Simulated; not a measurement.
# Sn2Pt6, a composed functional: a self-consistent calculation at fixed positions

Program: an electronic-structure code (development build), plane waves with its own PAW datasets. The cell is a known structure type with other elements put in, then strained and with its atoms displaced. It was generated, and needn't be a real material.

## Input

Lengths are in Å, energies in eV and positions fractional. Keys for the starting density, mixing and convergence are left out.

```yaml
crystal:
  lattice:
    - [2.966884, 5.065425, -0.213614]
    - [-2.651418, 4.88329, -0.174573]
    - [-0.031314, -0.179762, 4.496978]
  atoms:
    - { symbol: Sn, position: [0.366359, 0.318274, 0.300279] }
    - { symbol: Sn, position: [0.704526, 0.662215, 0.752431] }
    - { symbol: Pt, position: [0.86347, 0.855003, 0.28349] }
    - { symbol: Pt, position: [0.164225, 0.668401, 0.73262] }
    - { symbol: Pt, position: [0.277996, 0.868697, 0.223909] }
    - { symbol: Pt, position: [0.175369, 0.149685, 0.719068] }
    - { symbol: Pt, position: [0.923563, 0.268514, 0.276728] }
    - { symbol: Pt, position: [0.680527, 0.140997, 0.7179] }
kpoints:
  mp_grid: { grid: [4, 4, 4], shift: [0.5, 0.0, 0.0] }
magnetization:
  spin_polarized: false
scf:
  occupations: { method: gaussian, width: 0.1662 }
  lower_state_search: "off"
hamiltonian:
  pseudopotentials: { kind: paw }
  xc: { exchange: r2scan, correlation: pbe }
basis:
  ecutwfc: 500
```

## Result

- Free energy: -87281.6464 eV per cell, -10910.2058 eV per atom (its zero depends on the PAW datasets)
- Energy extrapolated to zero smearing: -87281.6212 eV per cell
- Valence electrons: 136
- k-points at the start of the run: 32
- Spin: not polarised

Electrons near each atom are the smooth valence density's integral over a sphere (radii in Å: Sn 1.40, Pt 1.40). The spheres may overlap, only waves up to 11 Å⁻¹ are summed, and the values aren't ionic charges.

| Atom | Electrons |
|---|---|
| Sn 1 | 12.61 |
| Sn 2 | 12.33 |
| Pt 3 | 17.58 |
| Pt 4 | 17.39 |
| Pt 5 | 17.78 |
| Pt 6 | 17.50 |
| Pt 7 | 17.88 |
| Pt 8 | 17.47 |

Long-wave Fourier components of the smooth valence density, as its integral over the cell times exp(-iG·r), in electrons:

| h k l | d, Å | Re | Im |
|---|---|---|---|
| 1 0 0 | 5.020 | 17.8 | -6.69 |
| 1 1 0 | 4.955 | 6.47 | 3.88 |
| 0 1 0 | 4.754 | 17.5 | -3.25 |
| 0 0 1 | 4.486 | -13.3 | 0.63 |
| 1 1 -1 | 3.463 | 6.59 | -0.12 |
| 1 0 -1 | 3.429 | -0.62 | 5.01 |
| 0 1 -1 | 3.311 | -0.36 | 13.0 |
| 1 0 1 | 3.267 | -4.55 | -7.85 |
| 0 1 1 | 3.217 | -1.87 | 0.22 |
| 1 1 1 | 3.203 | -3.65 | -11.6 |
| 2 1 0 | 2.929 | -6.81 | -12.3 |
| 1 -1 0 | 2.805 | 0.43 | -1.26 |
| 1 2 0 | 2.771 | -4.06 | 0.36 |
| 2 1 -1 | 2.541 | 4.94 | -0.23 |

This state isn't known to be the ground state.
